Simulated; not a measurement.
# Os4Si4Sm2, PBE +U: a self-consistent calculation at fixed positions

Program: an electronic-structure code (development build), plane waves with its own PAW datasets. The cell is disordered. It was generated, and needn't be a real material.

## Input

Lengths are in Å, energies in eV and positions fractional. Keys for the starting density, mixing and convergence are left out.

```yaml
crystal:
  lattice:
    - [5.463957, -0.766304, -0.411826]
    - [0.244533, 6.152392, 0.241857]
    - [1.05951, -0.800049, 5.039048]
  atoms:
    - { symbol: Os, position: [0.3616, 0.427967, 0.150319] }
    - { symbol: Os, position: [0.549174, 0.077334, 0.933772] }
    - { symbol: Os, position: [0.282038, 0.629996, 0.613013] }
    - { symbol: Os, position: [0.918412, 0.522605, 0.301801] }
    - { symbol: Si, position: [0.424969, 0.276661, 0.615169] }
    - { symbol: Si, position: [0.064643, 0.226575, 0.478606] }
    - { symbol: Si, position: [0.236427, 0.791438, 0.056997] }
    - { symbol: Si, position: [0.15713, 0.993034, 0.734813] }
    - { symbol: Sm, position: [0.679832, 0.933295, 0.393027] }
    - { symbol: Sm, position: [0.770514, 0.651562, 0.841666] }
kpoints:
  mp_grid: { grid: [4, 3, 4], shift: [0.5, 0.0, 0.0] }
magnetization:
  spin_polarized: false
scf:
  occupations: { method: methfessel_paxton, width: 0.0349 }
hamiltonian:
  pseudopotentials: { kind: paw }
  xc: pbe
  hubbard:
    projectors: all-electron-ortho-atomic
    sites:
      - { species: Os, l: d, u_eff: 3.57 }
      - { species: Sm, l: f, u_eff: 6.85 }
basis:
  ecutwfc: 420
```

## Result

- Free energy: -64538.2697 eV per cell, -6453.8270 eV per atom (its zero depends on the PAW datasets)
- Energy extrapolated to zero smearing: -64538.2698 eV per cell
- Valence electrons: 112
- k-points at the start of the run: 24
- Spin: not polarised

Electrons near each atom are the smooth valence density's integral over a sphere (radii in Å: Os 1.40, Si 1.40, Sm 1.40). The spheres may overlap, only waves up to 11 Å⁻¹ are summed, and the values aren't ionic charges.

| Atom | Electrons |
|---|---|
| Os 1 | 15.03 |
| Os 2 | 15.13 |
| Os 3 | 15.24 |
| Os 4 | 15.01 |
| Si 5 | 4.07 |
| Si 6 | 3.93 |
| Si 7 | 3.85 |
| Si 8 | 3.99 |
| Sm 9 | 14.10 |
| Sm 10 | 14.09 |

Eigenvalues of the Hubbard occupation matrices (for one spin):

- Os 1 5d: 0.58 0.64 0.72 0.79 0.83
- Os 2 5d: 0.65 0.70 0.71 0.75 0.83
- Os 3 5d: 0.65 0.67 0.72 0.77 0.83
- Os 4 5d: 0.58 0.66 0.73 0.82 0.84
- Sm 9 4f: 0.00 0.00 0.01 0.01 0.90 0.96 0.97
- Sm 10 4f: 0.00 0.01 0.01 0.01 0.91 0.95 0.96

Long-wave Fourier components of the smooth valence density, as the integral over the cell of the density times exp(-iG·r), in electrons:

| h k l | d, Å | Re | Im |
|---|---|---|---|
| 0 1 0 | 6.103 | -15.3 | 13.2 |
| 1 0 0 | 5.449 | -14.4 | 4.53 |
| 0 0 1 | 5.129 | 0.17 | -3.37 |
| 1 -1 0 | 4.254 | -7.70 | 6.47 |
| 0 1 -1 | 4.121 | 10.9 | -16.6 |
| 1 0 1 | 4.029 | -9.17 | -3.05 |
| 1 1 0 | 3.899 | -22.1 | 21.0 |
| 0 1 1 | 3.757 | -7.10 | -0.56 |
| 1 -1 1 | 3.598 | 11.5 | -16.2 |
| 1 0 -1 | 3.498 | -13.1 | 7.69 |
| 1 1 1 | 3.167 | -0.02 | 8.96 |
| 0 2 0 | 3.051 | 20.3 | -13.6 |
| 1 1 -1 | 3.045 | -10.6 | -4.56 |
| 1 -1 -1 | 3.025 | -0.97 | -13.6 |

This state isn't known to be the ground state. Spin polarisation was switched off, and a magnetic state may lie much lower.
